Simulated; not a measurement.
# La2Cu4, PBE: a self-consistent calculation at fixed positions

Program: an electronic-structure code (development build), plane waves with its own PAW datasets. The cell matches entry 1524225 of the Crystallography Open Database, at 0.997 times its volume per atom.

## Input

Lengths are in Å, energies in eV and positions fractional. Keys for the starting density, mixing and convergence are left out.

```yaml
crystal:
  lattice:
    - [2.17001684, 3.75857904, 0.0]
    - [-2.17001684, 3.75857904, 3.8146349]
    - [4.34003368, 0.0, 3.8146349]
  atoms:
    - { symbol: La, position: [0.0, 0.0, 0.0] }
    - { symbol: La, position: [0.5, 0.5, 0.5] }
    - { symbol: Cu, position: [0.25, 0.4167, 0.0833], spin: 1.0 }
    - { symbol: Cu, position: [0.75, 0.9167, 0.5833], spin: 1.0 }
    - { symbol: Cu, position: [0.24995, 0.08335, 0.41665], spin: 1.0 }
    - { symbol: Cu, position: [0.74995, 0.58335, 0.91665], spin: 1.0 }
kpoints:
  mp_grid: { grid: [5, 4, 4], shift: [0.5, 0.0, 0.0] }
magnetization:
  spin_polarized: true
scf:
  occupations: { method: gaussian, width: 0.0238 }
hamiltonian:
  pseudopotentials: { kind: paw }
  xc: pbe
basis:
  ecutwfc: 420
```

## Result

- Free energy: -39002.2364 eV per cell, -6500.3727 eV per atom (its zero depends on the PAW datasets)
- Energy extrapolated to zero smearing: -39002.2357 eV per cell
- Valence electrons: 98
- k-points at the start of the run: 42
- Spin: collinear, with every site's spin moment under 0.01 μB

Electrons near each atom are the smooth valence density's integral over a sphere (radii in Å: La 1.40, Cu 1.40). The spheres may overlap, only waves up to 11 Å⁻¹ are summed, and the values aren't ionic charges.

| Atom | Electrons |
|---|---|
| La 1 | 8.29 |
| La 2 | 8.29 |
| Cu 3 | 18.58 |
| Cu 4 | 18.58 |
| Cu 5 | 18.58 |
| Cu 6 | 18.58 |

Long-wave Fourier components of the smooth valence density, as its integral over the cell times exp(-iG·r), in electrons:

| h k l | d, Å | Re | Im |
|---|---|---|---|
| 0 1 1 | 3.815 | -52.7 | 0.00 |
| 0 1 -1 | 3.759 | -20.8 | 0.01 |
| 1 0 1 | 3.759 | -20.8 | -0.01 |
| 1 1 0 | 3.759 | -20.7 | 0.00 |
| 0 0 2 | 2.677 | 33.9 | 0.01 |
| 0 2 0 | 2.677 | 33.9 | -0.01 |
| 1 1 2 | 2.677 | 33.9 | 0.01 |
| 1 -1 0 | 2.677 | 33.9 | 0.01 |
| 1 2 1 | 2.677 | 33.9 | 0.00 |
| 1 0 -1 | 2.677 | 33.9 | 0.00 |
| 1 -1 2 | 2.170 | 51.9 | 0.03 |
| 1 2 -1 | 2.170 | 51.9 | -0.02 |
| 2 1 1 | 2.170 | 51.9 | 0.02 |
| 0 2 2 | 1.907 | 45.9 | 0.00 |

This state isn't known to be the ground state.
